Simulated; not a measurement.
# Nb4Co4Pd4, LDA: a self-consistent calculation at fixed positions

Program: an electronic-structure code (development build), plane waves with its own PAW datasets. The cell is a known structure type with other elements put in, at an estimated volume. It was generated, and needn't be a real material.

## Input

Lengths are in Å, energies in eV and positions fractional. Keys for the starting density, mixing and convergence are left out.

```yaml
crystal:
  lattice:
    - [5.921035, 0.0, 0.0]
    - [0.0, 3.522324, 0.0]
    - [0.0, 0.0, 6.76521]
  atoms:
    - { symbol: Nb, position: [0.02493, 0.25, 0.67299] }
    - { symbol: Nb, position: [0.47507, 0.75, 0.17299] }
    - { symbol: Nb, position: [0.52493, 0.25, 0.82701] }
    - { symbol: Nb, position: [0.97507, 0.75, 0.32701] }
    - { symbol: Co, position: [0.14738, 0.25, 0.06272] }
    - { symbol: Co, position: [0.35262, 0.75, 0.56272] }
    - { symbol: Co, position: [0.64738, 0.25, 0.43728] }
    - { symbol: Co, position: [0.85262, 0.75, 0.93728] }
    - { symbol: Pd, position: [0.27439, 0.25, 0.37711] }
    - { symbol: Pd, position: [0.22561, 0.75, 0.87711] }
    - { symbol: Pd, position: [0.77439, 0.25, 0.12289] }
    - { symbol: Pd, position: [0.72561, 0.75, 0.62289] }
kpoints:
  mp_grid: { grid: [3, 5, 3], shift: [0.0, 0.5, 0.0] }
magnetization:
  spin_polarized: false
scf:
  occupations: { method: fermi_dirac }
  lower_state_search: "off"
hamiltonian:
  pseudopotentials: { kind: paw }
  xc: lda
basis:
  ecutwfc: 420
```

## Result

- Free energy: -65393.0337 eV per cell, -5449.4195 eV per atom (its zero depends on the PAW datasets)
- Energy extrapolated to zero smearing: -65392.8184 eV per cell
- Valence electrons: 192
- k-points at the start of the run: 12
- Spin: not polarised

Electrons near each atom are the smooth valence density's integral over a sphere (radii in Å: Nb 1.40, Co 1.39, Pd 1.40). The spheres may overlap, only waves up to 11 Å⁻¹ are summed, and the values aren't ionic charges.

| Atom | Electrons |
|---|---|
| Nb 1 | 11.90 |
| Nb 2 | 11.90 |
| Nb 3 | 11.90 |
| Nb 4 | 11.90 |
| Co 5 | 18.00 |
| Co 6 | 18.00 |
| Co 7 | 18.00 |
| Co 8 | 18.00 |
| Pd 9 | 18.57 |
| Pd 10 | 18.57 |
| Pd 11 | 18.57 |
| Pd 12 | 18.57 |

Long-wave Fourier components of the smooth valence density, as its integral over the cell times exp(-iG·r), in electrons:

| h k l | d, Å | Re | Im |
|---|---|---|---|
| 1 0 1 | 4.456 | 21.6 | 0.00 |
| 1 0 -1 | 4.456 | 21.6 | 0.00 |
| 0 0 2 | 3.383 | 21.6 | 0.00 |
| 0 1 1 | 3.124 | -28.1 | 0.00 |
| 0 1 -1 | 3.124 | 28.1 | 0.00 |
| 2 0 0 | 2.961 | -32.2 | 0.00 |
| 1 0 2 | 2.937 | 13.2 | 0.00 |
| 1 0 -2 | 2.937 | -13.2 | 0.00 |
| 1 1 1 | 2.763 | -3.34 | 0.00 |
| 1 1 -1 | 2.763 | -3.34 | 0.00 |
| 1 -1 1 | 2.763 | 3.34 | 0.00 |
| 1 -1 -1 | 2.763 | 3.34 | 0.00 |
| 2 0 1 | 2.712 | -2.14 | 0.00 |
| 2 0 -1 | 2.712 | 2.14 | 0.00 |

This state isn't known to be the ground state.
